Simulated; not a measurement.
# Pb2Ce2Cs2Se6, a composed functional: a self-consistent calculation at fixed positions

Program: an electronic-structure code (development build), plane waves with its own PAW datasets. The cell is a known structure type with other elements put in, at an estimated volume. It was generated, and needn't be a real material.

## Input

Lengths are in Å, energies in eV and positions fractional. Keys for the starting density, mixing and convergence are left out.

```yaml
crystal:
  lattice:
    - [4.442923, 0.0, 0.0]
    - [2.221461, -8.01096, 0.0]
    - [0.0, 0.0, -11.500442]
  atoms:
    - { symbol: Pb, position: [0.45588, 0.08824, 0.75] }
    - { symbol: Pb, position: [0.54412, 0.91176, 0.25] }
    - { symbol: Ce, position: [0.0, 0.0, 0.0] }
    - { symbol: Ce, position: [0.0, 0.0, 0.5] }
    - { symbol: Cs, position: [0.74296, 0.51408, 0.75] }
    - { symbol: Cs, position: [0.25704, 0.48592, 0.25] }
    - { symbol: Se, position: [0.37457, 0.25086, 0.94952] }
    - { symbol: Se, position: [0.62543, 0.74914, 0.44952] }
    - { symbol: Se, position: [0.62543, 0.74914, 0.05048] }
    - { symbol: Se, position: [0.37457, 0.25086, 0.55048] }
    - { symbol: Se, position: [0.06201, 0.87598, 0.75] }
    - { symbol: Se, position: [0.93799, 0.12402, 0.25] }
kpoints:
  mp_grid: { grid: [4, 3, 2], shift: [0.0, 0.0, 0.0] }
magnetization:
  spin_polarized: false
scf:
  occupations: { method: fermi_dirac, width: 0.0299 }
  lower_state_search: "off"
hamiltonian:
  pseudopotentials: { kind: paw }
  xc: { exchange: { slater: 0.52, rpbe: 0.48 }, correlation: pbe }
basis:
  ecutwfc: 420
```

## Result

- Free energy: -79885.5331 eV per cell, -6657.1278 eV per atom (its zero depends on the PAW datasets)
- Energy extrapolated to zero smearing: -79885.4669 eV per cell
- Valence electrons: 166
- k-points at the start of the run: 14
- Spin: not polarised

Electrons near each atom are the smooth valence density's integral over a sphere (radii in Å: Pb 1.40, Ce 1.40, Cs 1.40, Se 1.40). The spheres may overlap, only waves up to 11 Å⁻¹ are summed, and the values aren't ionic charges.

| Atom | Electrons |
|---|---|
| Pb 1 | 12.17 |
| Pb 2 | 12.17 |
| Ce 3 | 9.26 |
| Ce 4 | 9.26 |
| Cs 5 | 6.68 |
| Cs 6 | 6.68 |
| Se 7 | 15.03 |
| Se 8 | 15.03 |
| Se 9 | 15.03 |
| Se 10 | 15.03 |
| Se 11 | 15.06 |
| Se 12 | 15.06 |

Long-wave Fourier components of the smooth valence density, as its integral over the cell times exp(-iG·r), in electrons:

| h k l | d, Å | Re | Im |
|---|---|---|---|
| 0 1 0 | 8.011 | 48.0 | 0.00 |
| 0 1 1 | 6.573 | 9.04 | 0.00 |
| 0 1 -1 | 6.573 | -9.04 | 0.00 |
| 0 0 2 | 5.750 | -0.29 | 0.00 |
| 0 1 2 | 4.671 | -11.0 | 0.00 |
| 0 1 -2 | 4.671 | -11.0 | 0.00 |
| 1 0 0 | 4.281 | -18.2 | 0.00 |
| 1 1 0 | 4.281 | -18.2 | 0.00 |
| 1 0 1 | 4.012 | 16.8 | 0.00 |
| 1 0 -1 | 4.012 | -16.8 | 0.00 |
| 1 1 1 | 4.012 | -16.8 | 0.00 |
| 1 1 -1 | 4.012 | 16.8 | 0.00 |
| 0 2 0 | 4.005 | -19.6 | 0.00 |
| 0 2 1 | 3.783 | -7.15 | 0.00 |

This state isn't known to be the ground state.
